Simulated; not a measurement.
# Mn7W6, a composed functional: a self-consistent calculation at fixed positions

Program: an electronic-structure code (development build), plane waves with its own PAW datasets. The cell is a known structure type with other elements put in, at an estimated volume. It was generated, and needn't be a real material.

## Input

Lengths are in Å, energies in eV and positions fractional. Keys for the starting density, mixing and convergence are left out.

```yaml
crystal:
  lattice:
    - [4.951207, 0.0, 0.0]
    - [-2.475604, 4.287878, 0.0]
    - [-2.475604, 1.429293, 9.053433]
  atoms:
    - { symbol: Mn, position: [0.0, 0.0, 0.0] }
    - { symbol: Mn, position: [0.589, 0.90937, 0.77026] }
    - { symbol: Mn, position: [0.09063, 0.90937, 0.77026] }
    - { symbol: Mn, position: [0.09063, 0.411, 0.77026] }
    - { symbol: Mn, position: [0.90937, 0.589, 0.22974] }
    - { symbol: Mn, position: [0.90937, 0.09063, 0.22974] }
    - { symbol: Mn, position: [0.411, 0.09063, 0.22974] }
    - { symbol: W, position: [0.16645, 0.83355, 0.49935] }
    - { symbol: W, position: [0.83355, 0.16645, 0.50065] }
    - { symbol: W, position: [0.34837, 0.65163, 0.04511] }
    - { symbol: W, position: [0.65163, 0.34837, 0.95489] }
    - { symbol: W, position: [0.45128, 0.54872, 0.35384] }
    - { symbol: W, position: [0.54872, 0.45128, 0.64616] }
kpoints:
  mp_grid: { grid: [4, 4, 2], shift: [0.5, 0.5, 0.0] }
magnetization:
  spin_polarized: false
scf:
  occupations: { method: fermi_dirac }
  lower_state_search: "off"
hamiltonian:
  pseudopotentials: { kind: paw }
  xc: { exchange: { rpw86: 0.43, pbe: 0.57 }, correlation: lyp }
basis:
  ecutwfc: 420
```

## Result

- Free energy: -89788.4374 eV per cell, -6906.8029 eV per atom (its zero depends on the PAW datasets)
- Energy extrapolated to zero smearing: -89788.1066 eV per cell
- Valence electrons: 189
- k-points at the start of the run: 12
- Spin: not polarised

Electrons near each atom are the smooth valence density's integral over a sphere (radii in Å: Mn 1.40, W 1.40). The spheres may overlap, only waves up to 11 Å⁻¹ are summed, and the values aren't ionic charges.

| Atom | Electrons |
|---|---|
| Mn 1 | 14.81 |
| Mn 2 | 14.93 |
| Mn 3 | 14.93 |
| Mn 4 | 14.93 |
| Mn 5 | 14.93 |
| Mn 6 | 14.93 |
| Mn 7 | 14.93 |
| W 8 | 12.28 |
| W 9 | 12.28 |
| W 10 | 12.23 |
| W 11 | 12.23 |
| W 12 | 12.44 |
| W 13 | 12.44 |

Long-wave Fourier components of the smooth valence density, as its integral over the cell times exp(-iG·r), in electrons:

| h k l | d, Å | Re | Im |
|---|---|---|---|
| 0 0 1 | 9.053 | 8.50 | 0.00 |
| 0 0 2 | 4.527 | -28.1 | 0.00 |
| 1 -1 -1 | 4.235 | 12.5 | 0.00 |
| 0 1 0 | 4.235 | 12.5 | 0.00 |
| 1 0 0 | 4.235 | 12.5 | 0.00 |
| 1 0 -1 | 4.089 | 1.40 | 0.00 |
| 1 -1 0 | 4.089 | 1.40 | 0.00 |
| 0 1 1 | 4.089 | 1.40 | 0.00 |
| 0 1 -1 | 3.626 | 9.85 | 0.00 |
| 1 0 1 | 3.626 | 9.85 | 0.00 |
| 1 -1 -2 | 3.626 | 9.84 | 0.00 |
| 1 -1 1 | 3.366 | -3.32 | 0.00 |
| 0 1 2 | 3.366 | -3.32 | 0.00 |
| 1 0 -2 | 3.366 | -3.32 | 0.00 |

This state isn't known to be the ground state.
